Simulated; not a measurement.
# N8Be4Si4, PBE: a self-consistent calculation at fixed positions

Program: an electronic-structure code (development build), plane waves with its own PAW datasets. The cell is strained, with displaced atoms. It was generated, and needn't be a real material.

## Input

Lengths are in Å, energies in eV and positions fractional. Keys for the starting density, mixing and convergence are left out.

```yaml
crystal:
  lattice:
    - [5.049795, -0.00016, 0.008956]
    - [-0.000185, 5.909405, 0.061815]
    - [0.00841, 0.050273, 4.676104]
  atoms:
    - { symbol: "N", position: [0.083069, 0.120919, 0.366488] }
    - { symbol: "N", position: [0.932671, 0.876033, 0.875696] }
    - { symbol: "N", position: [0.426191, 0.631032, 0.869766] }
    - { symbol: "N", position: [0.591142, 0.367199, 0.387924] }
    - { symbol: Be, position: [0.085521, 0.621455, 0.011796] }
    - { symbol: Be, position: [0.914007, 0.370252, 0.501736] }
    - { symbol: Be, position: [0.415074, 0.132332, 0.507728] }
    - { symbol: Be, position: [0.59278, 0.879971, 0.00697] }
    - { symbol: "N", position: [0.085977, 0.619445, 0.371596] }
    - { symbol: "N", position: [0.912686, 0.374873, 0.878125] }
    - { symbol: "N", position: [0.419834, 0.127523, 0.87768] }
    - { symbol: "N", position: [0.579451, 0.867245, 0.388351] }
    - { symbol: Si, position: [0.09455, 0.112784, 0.00269] }
    - { symbol: Si, position: [0.919815, 0.868546, 0.509715] }
    - { symbol: Si, position: [0.412009, 0.628131, 0.508619] }
    - { symbol: Si, position: [0.585697, 0.376611, 0.99962] }
kpoints:
  mp_grid: { grid: [4, 3, 4], shift: [0.0, 0.5, 0.0] }
magnetization:
  spin_polarized: false
scf:
  occupations: { method: fermi_dirac }
  lower_state_search: "off"
hamiltonian:
  pseudopotentials: { kind: paw }
  xc: pbe
basis:
  ecutwfc: 420
```

## Result

- Free energy: -6004.6958 eV per cell, -375.2935 eV per atom (its zero depends on the PAW datasets)
- Energy extrapolated to zero smearing: -6004.6958 eV per cell
- Valence electrons: 64
- k-points at the start of the run: 26
- Spin: not polarised

Electrons near each atom are the smooth valence density's integral over a sphere (radii in Å: N 1.02, Be 1.31, Si 1.40). The spheres may overlap, only waves up to 11 Å⁻¹ are summed, and the values aren't ionic charges.

| Atom | Electrons |
|---|---|
| N 1 | 5.24 |
| N 2 | 5.29 |
| N 3 | 5.26 |
| N 4 | 5.18 |
| Be 5 | 3.20 |
| Be 6 | 3.24 |
| Be 7 | 3.21 |
| Be 8 | 2.99 |
| N 9 | 5.23 |
| N 10 | 5.19 |
| N 11 | 5.26 |
| N 12 | 5.22 |
| Si 13 | 5.50 |
| Si 14 | 5.22 |
| Si 15 | 5.51 |
| Si 16 | 5.22 |

Long-wave Fourier components of the smooth valence density, as the integral over the cell of the density times exp(-iG·r), in electrons:

| h k l | d, Å | Re | Im |
|---|---|---|---|
| 0 1 0 | 5.908 | 0.12 | 0.15 |
| 1 0 0 | 5.050 | 0.01 | -0.10 |
| 0 0 1 | 4.675 | -0.25 | 0.42 |
| 1 -1 0 | 3.839 | 1.45 | -0.72 |
| 1 1 0 | 3.838 | 2.46 | -0.64 |
| 0 1 1 | 3.705 | 0.03 | -2.18 |
| 0 1 -1 | 3.629 | 0.60 | -2.02 |
| 1 0 1 | 3.437 | 0.31 | -1.05 |
| 1 0 -1 | 3.425 | 0.89 | 0.48 |
| 1 1 1 | 2.991 | 0.04 | -0.35 |
| 1 -1 -1 | 2.983 | 0.04 | -1.31 |
| 0 2 0 | 2.954 | -0.58 | -0.03 |
| 1 -1 1 | 2.951 | 0.44 | -0.85 |
| 1 1 -1 | 2.943 | 0.13 | -1.05 |

This state isn't known to be the ground state.
